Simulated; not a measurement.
# CsHgN3O6, PBE: a self-consistent calculation at fixed positions

Program: an electronic-structure code (development build), plane waves with its own PAW datasets. The cell is strained, with displaced atoms. It was generated, and needn't be a real material.

## Input

Lengths are in Å, energies in eV and positions fractional. Keys for the starting density, mixing and convergence are left out.

```yaml
crystal:
  lattice:
    - [5.5999, -0.016775, 0.011499]
    - [-0.016775, 5.561133, 0.037465]
    - [0.011499, 0.037465, 5.5]
  atoms:
    - { symbol: Cs, position: [0.990167, 0.998397, 0.999403] }
    - { symbol: Hg, position: [0.505294, 0.49226, 0.484293] }
    - { symbol: "N", position: [0.997068, 0.488182, 0.506329] }
    - { symbol: "N", position: [0.496351, 0.996102, 0.469717] }
    - { symbol: "N", position: [0.497939, 0.504171, 0.992962] }
    - { symbol: O, position: [0.999933, 0.248342, 0.490644] }
    - { symbol: O, position: [0.984216, 0.757766, 0.491522] }
    - { symbol: O, position: [0.502839, 0.992754, 0.236916] }
    - { symbol: O, position: [0.497134, 0.988616, 0.757689] }
    - { symbol: O, position: [0.244878, 0.505734, 0.995231] }
    - { symbol: O, position: [0.747726, 0.473794, 0.00395] }
kpoints:
  mp_grid: { grid: [3, 3, 4], shift: [0.0, 0.0, 0.0] }
magnetization:
  spin_polarized: false
scf:
  occupations: { method: fermi_dirac, width: 0.011 }
  lower_state_search: "off"
hamiltonian:
  pseudopotentials: { kind: paw }
  xc: pbe
basis:
  ecutwfc: 420
```

## Result

- Free energy: -24017.4597 eV per cell, -2183.4054 eV per atom (its zero depends on the PAW datasets)
- Energy extrapolated to zero smearing: -24017.4551 eV per cell
- Valence electrons: 80
- k-points at the start of the run: 19
- Spin: not polarised

Electrons near each atom are the smooth valence density's integral over a sphere (radii in Å: Cs 1.40, Hg 1.40, N 1.02, O 0.95). The spheres may overlap, only waves up to 11 Å⁻¹ are summed, and the values aren't ionic charges.

| Atom | Electrons |
|---|---|
| Cs 1 | 6.71 |
| Hg 2 | 18.48 |
| N 3 | 5.03 |
| N 4 | 5.10 |
| N 5 | 5.00 |
| O 6 | 5.65 |
| O 7 | 5.43 |
| O 8 | 5.75 |
| O 9 | 5.36 |
| O 10 | 5.52 |
| O 11 | 5.54 |

Long-wave Fourier components of the smooth valence density, as its integral over the cell times exp(-iG·r), in electrons:

| h k l | d, Å | Re | Im |
|---|---|---|---|
| 1 0 0 | 5.600 | -15.1 | 1.41 |
| 0 1 0 | 5.561 | -14.7 | -0.85 |
| 0 0 1 | 5.500 | -14.3 | -2.51 |
| 1 -1 0 | 3.958 | 5.72 | 0.04 |
| 0 1 1 | 3.937 | 6.18 | 0.96 |
| 1 1 0 | 3.934 | 6.74 | -0.50 |
| 1 0 1 | 3.932 | 5.86 | 0.84 |
| 1 0 -1 | 3.916 | 4.80 | -2.22 |
| 0 1 -1 | 3.884 | 6.57 | -0.01 |
| 1 -1 -1 | 3.223 | -2.01 | 2.18 |
| 1 1 1 | 3.219 | 0.35 | -0.42 |
| 1 -1 1 | 3.202 | -2.63 | 0.52 |
| 1 1 -1 | 3.181 | 0.25 | 1.15 |
| 2 0 0 | 2.800 | 30.9 | 0.25 |

This state isn't known to be the ground state.
